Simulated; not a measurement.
# IrK2Br6, PBE +U: a self-consistent calculation at fixed positions

Program: an electronic-structure code (development build), plane waves with its own PAW datasets. The cell is a known structure type with other elements put in, at an estimated volume. It was generated, and needn't be a real material.

## Input

Lengths are in Å, energies in eV and positions fractional. Keys for the starting density, mixing and convergence are left out.

```yaml
crystal:
  lattice:
    - [0.0, 5.25037451, 5.25037451]
    - [5.25037451, 0.0, 5.25037451]
    - [5.25037451, 5.25037451, 0.0]
  atoms:
    - { symbol: Ir, position: [0.0, 0.0, 0.0], spin: 5.0 }
    - { symbol: K, position: [0.25, 0.25, 0.25] }
    - { symbol: K, position: [0.75, 0.75, 0.75] }
    - { symbol: Br, position: [0.762802728, 0.237197272, 0.237197272] }
    - { symbol: Br, position: [0.237197272, 0.762802728, 0.762802728] }
    - { symbol: Br, position: [0.237197272, 0.762802728, 0.237197272] }
    - { symbol: Br, position: [0.762802728, 0.237197272, 0.762802728] }
    - { symbol: Br, position: [0.237197272, 0.237197272, 0.762802728] }
    - { symbol: Br, position: [0.762802728, 0.762802728, 0.237197272] }
kpoints:
  mp_grid: { grid: [3, 3, 3], shift: [0.0, 0.0, 0.0] }
magnetization:
  spin_polarized: true
scf:
  occupations: { method: fermi_dirac, width: 0.0249 }
hamiltonian:
  pseudopotentials: { kind: paw }
  xc: pbe
  hubbard:
    projectors: all-electron-ortho-atomic
    sites: [{ species: Ir, l: d, u_eff: 2.02 }]
basis:
  ecutwfc: 420
```

## Result

- Free energy: -31716.9899 eV per cell, -3524.1100 eV per atom (its zero depends on the PAW datasets)
- Energy extrapolated to zero smearing: -31716.9890 eV per cell
- Valence electrons: 77
- k-points at the start of the run: 14 (the crystal's symmetry wasn't imposed)
- Spin: collinear
- Total spin moment of the cell: about 1.0 μB

Electrons near each atom are the smooth valence density's integral over a sphere (radii in Å: Ir 1.40, K 1.40, Br 1.40). The spheres may overlap, only waves up to 11 Å⁻¹ are summed, and the values aren't ionic charges. The spin moments are the program's own, from other spheres that don't overlap.

| Atom | Electrons | Spin moment, μB |
|---|---|---|
| Ir 1 | 15.90 | 0.57 |
| K 2 | 7.78 | 0.00 |
| K 3 | 7.78 | 0.00 |
| Br 4 | 6.09 | 0.03 |
| Br 5 | 6.09 | 0.03 |
| Br 6 | 6.09 | 0.03 |
| Br 7 | 6.09 | 0.03 |
| Br 8 | 6.09 | 0.03 |
| Br 9 | 6.09 | 0.03 |

Eigenvalues of the Hubbard occupation matrices (spin up; spin down):

- Ir 1 5d: 0.57 0.57 0.99 0.99 0.99; 0.42 0.55 0.55 0.98 0.98

Long-wave Fourier components of the smooth valence density, as its integral over the cell times exp(-iG·r), in electrons:

| h k l | d, Å | Re | Im |
|---|---|---|---|
| 0 1 0 | 6.063 | 17.4 | 0.00 |
| 1 0 0 | 6.063 | 17.4 | 0.00 |
| 0 0 1 | 6.063 | 17.4 | 0.00 |
| 1 1 1 | 6.063 | 17.4 | 0.00 |
| 0 1 1 | 5.250 | 10.4 | 0.00 |
| 1 0 1 | 5.250 | 10.4 | 0.00 |
| 1 1 0 | 5.250 | 10.4 | 0.00 |
| 1 2 1 | 3.713 | 15.7 | 0.00 |
| 1 -1 0 | 3.713 | 15.7 | 0.00 |
| 2 1 1 | 3.713 | 15.6 | 0.00 |
| 0 1 -1 | 3.713 | 15.7 | 0.00 |
| 1 0 -1 | 3.713 | 15.6 | 0.00 |
| 1 1 2 | 3.713 | 15.6 | 0.00 |
| 0 2 1 | 3.166 | 9.90 | 0.00 |

This state isn't known to be the ground state.
